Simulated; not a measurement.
# AlCu2Mn, PBE: a self-consistent calculation at fixed positions

Program: an electronic-structure code (development build), plane waves with its own PAW datasets. The cell matches entry 5910083 of the Crystallography Open Database, at 0.987 times its volume per atom.

## Input

Lengths are in Å, energies in eV and positions fractional. Keys for the starting density, mixing and convergence are left out.

```yaml
crystal:
  lattice:
    - [0.0, 2.962419, 2.962419]
    - [2.962419, 0.0, 2.962419]
    - [2.962419, 2.962419, 0.0]
  atoms:
    - { symbol: Al, position: [0.0, 0.0, 0.0] }
    - { symbol: Cu, position: [0.25, 0.25, 0.25] }
    - { symbol: Cu, position: [0.75, 0.75, 0.75] }
    - { symbol: Mn, position: [0.5, 0.5, 0.5] }
kpoints:
  mp_grid: { grid: [5, 5, 5], shift: [0.0, 0.0, 0.0] }
magnetization:
  spin_polarized: false
scf:
  occupations: { method: fermi_dirac }
  lower_state_search: "off"
hamiltonian:
  pseudopotentials: { kind: paw }
  xc: pbe
basis:
  ecutwfc: 420
```

## Result

- Free energy: -17686.1211 eV per cell, -4421.5303 eV per atom (its zero depends on the PAW datasets)
- Energy extrapolated to zero smearing: -17686.0062 eV per cell
- Valence electrons: 56
- k-points at the start of the run: 10
- Spin: not polarised

Electrons near each atom are the smooth valence density's integral over a sphere (radii in Å: Al 1.40, Cu 1.40, Mn 1.40). The spheres may overlap, only waves up to 11 Å⁻¹ are summed, and the values aren't ionic charges.

| Atom | Electrons |
|---|---|
| Al 1 | 2.46 |
| Cu 2 | 18.80 |
| Cu 3 | 18.80 |
| Mn 4 | 14.70 |

Long-wave Fourier components of the smooth valence density, as its integral over the cell times exp(-iG·r), in electrons:

| h k l | d, Å | Re | Im |
|---|---|---|---|
| 0 0 1 | 3.421 | -10.4 | 0.00 |
| 0 1 0 | 3.421 | -10.4 | 0.00 |
| 1 0 0 | 3.421 | -10.4 | 0.00 |
| 1 1 1 | 3.421 | -10.4 | 0.00 |
| 0 1 1 | 2.962 | -18.1 | 0.00 |
| 1 0 1 | 2.962 | -18.1 | 0.00 |
| 1 1 0 | 2.962 | -18.1 | 0.00 |
| 0 1 -1 | 2.095 | 31.2 | 0.00 |
| 1 0 -1 | 2.095 | 31.2 | 0.00 |
| 1 1 2 | 2.095 | 31.2 | 0.00 |
| 1 2 1 | 2.095 | 31.2 | 0.00 |
| 1 -1 0 | 2.095 | 31.2 | 0.00 |
| 2 1 1 | 2.095 | 31.2 | 0.00 |
| 0 1 2 | 1.786 | -6.78 | 0.00 |

This state isn't known to be the ground state.
